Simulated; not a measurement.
# Ru3Zr3Si3, PBE: a self-consistent calculation at fixed positions

Program: an electronic-structure code (development build), plane waves with its own PAW datasets. The cell matches entry 1527597 of the Crystallography Open Database, at 0.978 times its volume per atom.

## Input

Lengths are in Å, energies in eV and positions fractional. Keys for the starting density, mixing and convergence are left out.

```yaml
crystal:
  lattice:
    - [3.31721, 5.745576, 0.0]
    - [-3.31721, 5.745576, 0.0]
    - [0.0, 0.0, 3.644574]
  atoms:
    - { symbol: Ru, position: [0.248, 0.752, 0.0] }
    - { symbol: Ru, position: [0.752, 0.0, 0.0] }
    - { symbol: Ru, position: [0.0, 0.248, 0.0] }
    - { symbol: Zr, position: [0.58, 0.42, 0.5] }
    - { symbol: Zr, position: [0.42, 0.0, 0.5] }
    - { symbol: Zr, position: [0.0, 0.58, 0.5] }
    - { symbol: Si, position: [0.0, 0.0, 0.5] }
    - { symbol: Si, position: [0.3333, 0.3334, 0.0] }
    - { symbol: Si, position: [0.6667, 0.6666, 0.0] }
kpoints:
  mp_grid: { grid: [3, 3, 5], shift: [0.0, 0.0, 0.5] }
magnetization:
  spin_polarized: false
scf:
  occupations: { method: fermi_dirac }
  lower_state_search: "off"
hamiltonian:
  pseudopotentials: { kind: paw }
  xc: pbe
basis:
  ecutwfc: 420
```

## Result

- Free energy: -32103.4045 eV per cell, -3567.0449 eV per atom (its zero depends on the PAW datasets)
- Energy extrapolated to zero smearing: -32103.3317 eV per cell
- Valence electrons: 96
- k-points at the start of the run: 12
- Spin: not polarised

Electrons near each atom are the smooth valence density's integral over a sphere (radii in Å: Ru 1.40, Zr 1.40, Si 1.40). The spheres may overlap, only waves up to 11 Å⁻¹ are summed, and the values aren't ionic charges.

| Atom | Electrons |
|---|---|
| Ru 1 | 15.41 |
| Ru 2 | 15.41 |
| Ru 3 | 15.41 |
| Zr 4 | 10.20 |
| Zr 5 | 10.20 |
| Zr 6 | 10.20 |
| Si 7 | 4.10 |
| Si 8 | 3.93 |
| Si 9 | 3.93 |

Long-wave Fourier components of the smooth valence density, as its integral over the cell times exp(-iG·r), in electrons:

| h k l | d, Å | Re | Im |
|---|---|---|---|
| 0 1 0 | 5.746 | 6.86 | 0.00 |
| 1 0 0 | 5.746 | 6.87 | 0.00 |
| 1 1 0 | 5.746 | 6.87 | 0.00 |
| 0 0 1 | 3.645 | 13.8 | 0.00 |
| 1 2 0 | 3.317 | -14.0 | 8.89 |
| 1 -1 0 | 3.317 | -14.0 | 8.89 |
| 2 1 0 | 3.317 | -14.0 | -8.89 |
| 0 1 1 | 3.078 | 12.4 | 0.00 |
| 0 1 -1 | 3.078 | 12.4 | 0.00 |
| 1 0 1 | 3.078 | 12.4 | 0.00 |
| 1 0 -1 | 3.078 | 12.4 | 0.00 |
| 1 1 1 | 3.078 | 12.4 | 0.00 |
| 1 1 -1 | 3.078 | 12.4 | 0.00 |
| 0 2 0 | 2.873 | 2.27 | 0.00 |

This state isn't known to be the ground state.
